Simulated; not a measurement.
# Sc4H8, PBE: a self-consistent calculation at fixed positions

Program: an electronic-structure code (development build), plane waves with its own PAW datasets. The cell is strained, with displaced atoms. It was generated, and needn't be a real material.

## Input

Lengths are in Å, energies in eV and positions fractional. Keys for the starting density, mixing and convergence are left out.

```yaml
crystal:
  lattice:
    - [-2.432033, 2.439235, 4.646376]
    - [2.438463, -2.528159, 4.694052]
    - [2.414286, 2.462735, -0.020624]
  atoms:
    - { symbol: Sc, position: [0.006109, 0.997917, 0.014044] }
    - { symbol: Sc, position: [0.004665, 0.477042, 0.512778] }
    - { symbol: Sc, position: [0.502637, 0.976886, 0.479608] }
    - { symbol: Sc, position: [0.533393, 0.477639, 0.024733] }
    - { symbol: H, position: [0.105182, 0.149311, 0.487973] }
    - { symbol: H, position: [0.153478, 0.634648, 0.017872] }
    - { symbol: H, position: [0.626072, 0.113572, 0.013033] }
    - { symbol: H, position: [0.629125, 0.630457, 0.481572] }
    - { symbol: H, position: [0.345047, 0.376505, 0.496957] }
    - { symbol: H, position: [0.346635, 0.915631, 0.998452] }
    - { symbol: H, position: [0.89243, 0.399961, 0.949592] }
    - { symbol: H, position: [0.861429, 0.856879, 0.473573] }
kpoints:
  mp_grid: { grid: [3, 3, 5], shift: [0.0, 0.0, 0.0] }
magnetization:
  spin_polarized: false
scf:
  occupations: { method: fermi_dirac }
  lower_state_search: "off"
hamiltonian:
  pseudopotentials: { kind: paw }
  xc: pbe
basis:
  ecutwfc: 420
```

## Result

- Free energy: -8677.1653 eV per cell, -723.0971 eV per atom (its zero depends on the PAW datasets)
- Energy extrapolated to zero smearing: -8677.1212 eV per cell
- Valence electrons: 52
- k-points at the start of the run: 23
- Spin: not polarised

Electrons near each atom are the smooth valence density's integral over a sphere (radii in Å: Sc 1.40, H 0.66). The spheres may overlap, only waves up to 11 Å⁻¹ are summed, and the values aren't ionic charges.

| Atom | Electrons |
|---|---|
| Sc 1 | 9.63 |
| Sc 2 | 9.79 |
| Sc 3 | 9.65 |
| Sc 4 | 9.59 |
| H 5 | 0.72 |
| H 6 | 0.67 |
| H 7 | 0.70 |
| H 8 | 0.72 |
| H 9 | 0.69 |
| H 10 | 0.72 |
| H 11 | 0.74 |
| H 12 | 0.69 |

Long-wave Fourier components of the smooth valence density, as its integral over the cell times exp(-iG·r), in electrons:

| h k l | d, Å | Re | Im |
|---|---|---|---|
| 0 1 0 | 5.616 | 0.05 | -1.14 |
| 1 0 0 | 5.541 | 0.45 | 1.20 |
| 1 1 0 | 4.670 | -0.47 | -2.86 |
| 1 -1 0 | 3.478 | -0.24 | -0.28 |
| 0 0 1 | 3.448 | -0.09 | -2.30 |
| 0 1 -1 | 2.969 | 0.12 | 0.40 |
| 1 0 1 | 2.939 | 0.18 | 2.65 |
| 1 0 -1 | 2.916 | -0.10 | -0.98 |
| 0 1 1 | 2.909 | 0.77 | -1.80 |
| 1 2 0 | 2.856 | -0.19 | -0.39 |
| 2 1 0 | 2.827 | 0.24 | 0.92 |
| 0 2 0 | 2.808 | 23.2 | 5.10 |
| 1 1 -1 | 2.790 | 23.3 | 2.11 |
| 2 0 0 | 2.771 | 22.3 | -3.41 |

This state isn't known to be the ground state.
